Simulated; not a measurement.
# Eu2In4As4, PBE +U: a self-consistent calculation at fixed positions

Program: an electronic-structure code (development build), plane waves with its own PAW datasets. The cell matches entry 4306483 of the Crystallography Open Database, at 1.038 times its volume per atom.

## Input

Lengths are in Å, energies in eV and positions fractional. Keys for the starting density, mixing and convergence are left out.

```yaml
crystal:
  lattice:
    - [4.25947992, 0.0, 0.0]
    - [-2.12973996, 3.68881877, 0.0]
    - [0.0, 0.0, 18.11354799]
  atoms:
    - { symbol: Eu, position: [0.0, 0.0, 0.5] }
    - { symbol: Eu, position: [0.0, 0.0, 0.0] }
    - { symbol: In, position: [0.6667, 0.3333, 0.32729] }
    - { symbol: In, position: [0.3334, 0.6667, 0.82729] }
    - { symbol: In, position: [0.6667, 0.3333, 0.17271] }
    - { symbol: In, position: [0.3333, 0.6666, 0.67271] }
    - { symbol: As, position: [0.3333, 0.6667, 0.39253] }
    - { symbol: As, position: [0.6666, 0.3333, 0.89253] }
    - { symbol: As, position: [0.3333, 0.6667, 0.10747] }
    - { symbol: As, position: [0.6667, 0.3334, 0.60747] }
kpoints:
  mp_grid: { grid: [5, 5, 1], shift: [0.0, 0.0, 0.0] }
magnetization:
  spin_polarized: true
scf:
  occupations: { method: gaussian, width: 0.1298 }
hamiltonian:
  pseudopotentials: { kind: paw }
  xc: pbe
  hubbard:
    projectors: all-electron-ortho-atomic
    sites: [{ species: Eu, l: f, u_eff: 2.08 }]
basis:
  ecutwfc: 420
```

## Result

- Free energy: -59354.7730 eV per cell, -5935.4773 eV per atom (its zero depends on the PAW datasets)
- Energy extrapolated to zero smearing: -59354.7729 eV per cell
- Valence electrons: 146
- k-points at the start of the run: 13 (the crystal's symmetry wasn't imposed)
- Spin: collinear
- Total spin moment of the cell: about 0.0 μB

Electrons near each atom are the smooth valence density's integral over a sphere (radii in Å: Eu 1.40, In 1.40, As 1.40). The spheres may overlap, only waves up to 11 Å⁻¹ are summed, and the values aren't ionic charges. The spin moments are the program's own, from other spheres that don't overlap.

| Atom | Electrons | Spin moment, μB |
|---|---|---|
| Eu 1 | 14.84 | 6.88 |
| Eu 2 | 14.84 | -6.88 |
| In 3 | 11.45 | 0.00 |
| In 4 | 11.45 | 0.00 |
| In 5 | 11.45 | 0.00 |
| In 6 | 11.45 | 0.00 |
| As 7 | 14.13 | -0.01 |
| As 8 | 14.13 | 0.01 |
| As 9 | 14.13 | 0.01 |
| As 10 | 14.13 | -0.01 |

Long-wave Fourier components of the smooth valence density, as its integral over the cell times exp(-iG·r), in electrons:

| h k l | d, Å | Re | Im |
|---|---|---|---|
| 0 0 2 | 9.057 | 16.6 | 0.00 |
| 0 0 4 | 4.528 | -33.5 | 0.00 |
| 0 1 0 | 3.689 | -17.8 | 0.00 |
| 1 0 0 | 3.689 | -17.8 | 0.00 |
| 1 -1 0 | 3.689 | -17.8 | 0.00 |
| 0 1 1 | 3.615 | -2.24 | -0.01 |
| 0 1 -1 | 3.615 | 2.25 | 0.01 |
| 1 0 1 | 3.615 | 2.24 | -0.01 |
| 1 0 -1 | 3.615 | -2.25 | 0.01 |
| 1 -1 1 | 3.615 | -2.25 | 0.02 |
| 1 -1 -1 | 3.615 | 2.25 | -0.02 |
| 0 1 2 | 3.416 | 26.4 | 0.01 |
| 0 1 -2 | 3.416 | 26.3 | -0.01 |
| 1 0 2 | 3.416 | 26.4 | -0.01 |

This state isn't known to be the ground state.
